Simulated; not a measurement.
# Mo2Te2F2, PBE: a self-consistent calculation at fixed positions

Program: an electronic-structure code (development build), plane waves with its own PAW datasets. The cell is a known structure type with other elements put in, then strained and with its atoms displaced. It was generated, and needn't be a real material.

## Input

Lengths are in Å, energies in eV and positions fractional. Keys for the starting density, mixing and convergence are left out.

```yaml
crystal:
  lattice:
    - [5.240933, -0.060132, -0.034343]
    - [-0.057939, 4.997685, -0.140307]
    - [-0.057923, -0.245599, 8.60283]
  atoms:
    - { symbol: Mo, position: [0.990475, 0.967734, 0.544301] }
    - { symbol: Mo, position: [0.491881, 0.501315, 0.423145] }
    - { symbol: Te, position: [0.008187, 0.002878, 0.02519] }
    - { symbol: Te, position: [0.444418, 0.439869, 0.020746] }
    - { symbol: F, position: [0.994353, 0.521045, 0.26534] }
    - { symbol: F, position: [0.498087, 0.964419, 0.696471] }
kpoints:
  mp_grid: { grid: [4, 4, 2], shift: [0.5, 0.0, 0.5] }
magnetization:
  spin_polarized: false
scf:
  occupations: { method: fermi_dirac }
  lower_state_search: "off"
hamiltonian:
  pseudopotentials: { kind: paw }
  xc: pbe
basis:
  ecutwfc: 420
```

## Result

- Free energy: -25473.2677 eV per cell, -4245.5446 eV per atom (its zero depends on the PAW datasets)
- Energy extrapolated to zero smearing: -25473.0024 eV per cell
- Valence electrons: 74
- k-points at the start of the run: 16
- Spin: not polarised

Electrons near each atom are the smooth valence density's integral over a sphere (radii in Å: Mo 1.40, Te 1.40, F 0.96). The spheres may overlap, only waves up to 11 Å⁻¹ are summed, and the values aren't ionic charges.

| Atom | Electrons |
|---|---|
| Mo 1 | 11.86 |
| Mo 2 | 11.87 |
| Te 3 | 13.76 |
| Te 4 | 13.76 |
| F 5 | 6.54 |
| F 6 | 6.53 |

Long-wave Fourier components of the smooth valence density, as its integral over the cell times exp(-iG·r), in electrons:

| h k l | d, Å | Re | Im |
|---|---|---|---|
| 0 0 1 | 8.592 | 2.73 | -7.03 |
| 1 0 0 | 5.239 | 0.72 | -4.88 |
| 0 1 0 | 4.991 | 0.61 | -0.35 |
| 1 0 -1 | 4.502 | 2.14 | 0.37 |
| 1 0 1 | 4.445 | 0.63 | -10.2 |
| 0 1 -1 | 4.426 | 0.48 | -26.5 |
| 0 0 2 | 4.296 | 25.8 | -6.44 |
| 0 1 1 | 4.213 | -2.80 | 11.8 |
| 1 -1 0 | 3.657 | 27.5 | -1.16 |
| 1 1 0 | 3.572 | 24.2 | 8.20 |
| 1 -1 1 | 3.404 | 5.50 | -4.53 |
| 1 1 -1 | 3.359 | 2.78 | 7.91 |
| 0 1 -2 | 3.351 | 3.55 | 12.5 |
| 1 0 -2 | 3.345 | 2.25 | 3.45 |

This state isn't known to be the ground state.
